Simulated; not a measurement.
# Tl2Hg2, LDA: a self-consistent calculation at fixed positions

Program: an electronic-structure code (development build), plane waves with its own PAW datasets. The cell is a known structure type with other elements put in, at an estimated volume, with no exact symmetry. It was generated, and needn't be a real material.

## Input

Lengths are in Å, energies in eV and positions fractional. Keys for the starting density, mixing and convergence are left out.

```yaml
crystal:
  lattice:
    - [7.3826552, -0.08542658, -0.10381399]
    - [-0.04271279, 3.73174993, -0.00399449]
    - [-0.05190749, -0.00399449, 3.73736532]
  atoms:
    - { symbol: Tl, position: [0.258817, 0.454802, 0.438377] }
    - { symbol: Tl, position: [0.758178, 0.515537, 0.431488] }
    - { symbol: Hg, position: [0.004957, 0.978498, 0.023399] }
    - { symbol: Hg, position: [0.495648, 0.992681, 0.942432] }
kpoints:
  mp_grid: { grid: [3, 5, 5], shift: [0.0, 0.0, 0.5] }
magnetization:
  spin_polarized: false
scf:
  occupations: { method: fermi_dirac, width: 0.1268 }
  lower_state_search: "off"
hamiltonian:
  pseudopotentials: { kind: paw }
  xc: lda
basis:
  ecutwfc: 420
```

## Result

- Free energy: -49338.0390 eV per cell, -12334.5097 eV per atom (its zero depends on the PAW datasets)
- Energy extrapolated to zero smearing: -49337.9971 eV per cell
- Valence electrons: 66
- k-points at the start of the run: 38
- Spin: not polarised

Electrons near each atom are the smooth valence density's integral over a sphere (radii in Å: Tl 1.40, Hg 1.40). The spheres may overlap, only waves up to 11 Å⁻¹ are summed, and the values aren't ionic charges.

| Atom | Electrons |
|---|---|
| Tl 1 | 11.28 |
| Tl 2 | 11.26 |
| Hg 3 | 18.58 |
| Hg 4 | 18.56 |

Long-wave Fourier components of the smooth valence density, as its integral over the cell times exp(-iG·r), in electrons:

| h k l | d, Å | Re | Im |
|---|---|---|---|
| 1 0 0 | 7.379 | -0.05 | -1.07 |
| 0 0 1 | 3.736 | 12.6 | -3.67 |
| 0 1 0 | 3.731 | 12.5 | 1.09 |
| 2 0 0 | 3.689 | 12.3 | 1.67 |
| 1 0 -1 | 3.372 | 0.39 | 6.21 |
| 1 -1 0 | 3.361 | 2.73 | -2.43 |
| 1 1 0 | 3.299 | -2.88 | 0.30 |
| 1 0 1 | 3.296 | 1.13 | -7.37 |
| 2 0 -1 | 2.663 | 32.2 | -8.32 |
| 2 -1 0 | 2.654 | 33.5 | -4.41 |
| 0 1 -1 | 2.643 | 32.2 | -3.94 |
| 0 1 1 | 2.637 | 31.4 | 9.85 |
| 2 1 0 | 2.594 | 33.0 | 1.74 |
| 2 0 1 | 2.589 | 31.6 | 5.56 |

This state isn't known to be the ground state.
